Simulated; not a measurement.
# CuLu, PBE: a self-consistent calculation at fixed positions

Program: an electronic-structure code (development build), plane waves with its own PAW datasets. The cell is a known structure type with other elements put in, at an estimated volume. It was generated, and needn't be a real material.

## Input

Lengths are in Å, energies in eV and positions fractional. Keys for the starting density, mixing and convergence are left out.

```yaml
crystal:
  lattice:
    - [1.847347, 3.199693, 0.0]
    - [-1.847347, 3.199693, 0.0]
    - [0.0, -2.133129, 3.315477]
  atoms:
    - { symbol: Cu, position: [0.0, 0.0, 0.0] }
    - { symbol: Lu, position: [0.5, 0.5, 0.5] }
kpoints:
  mp_grid: { grid: [6, 6, 5], shift: [0.5, 0.5, 0.5] }
magnetization:
  spin_polarized: false
scf:
  occupations: { method: fermi_dirac }
  lower_state_search: "off"
hamiltonian:
  pseudopotentials: { kind: paw }
  xc: pbe
basis:
  ecutwfc: 420
```

## Result

- Free energy: -21357.5172 eV per cell, -10678.7586 eV per atom (its zero depends on the PAW datasets)
- Energy extrapolated to zero smearing: -21357.4922 eV per cell
- Valence electrons: 44
- k-points at the start of the run: 54
- Spin: not polarised

Electrons near each atom are the smooth valence density's integral over a sphere (radii in Å: Cu 1.40, Lu 1.40). The spheres may overlap, only waves up to 11 Å⁻¹ are summed, and the values aren't ionic charges.

| Atom | Electrons |
|---|---|
| Cu 1 | 18.73 |
| Lu 2 | 22.95 |

Long-wave Fourier components of the smooth valence density, as the integral over the cell of the density times exp(-iG·r), in electrons:

| h k l | d, Å | Re | Im |
|---|---|---|---|
| 0 0 1 | 3.316 | -2.93 | 0.00 |
| 0 1 0 | 3.046 | -2.65 | 0.00 |
| 1 0 0 | 3.046 | -2.65 | 0.00 |
| 1 1 -1 | 3.046 | -2.65 | 0.00 |
| 1 1 0 | 2.691 | 29.8 | 0.00 |
| 0 1 -1 | 2.691 | 29.8 | 0.00 |
| 1 0 -1 | 2.691 | 29.8 | 0.00 |
| 1 1 -2 | 1.963 | 23.5 | 0.00 |
| 0 1 1 | 1.963 | 23.5 | 0.00 |
| 1 0 1 | 1.963 | 23.5 | 0.00 |
| 1 2 -1 | 1.847 | 22.1 | 0.00 |
| 2 1 -1 | 1.847 | 22.1 | 0.00 |
| 1 -1 0 | 1.847 | 22.1 | 0.00 |
| 0 1 -2 | 1.689 | -0.59 | 0.00 |

This state isn't known to be the ground state.
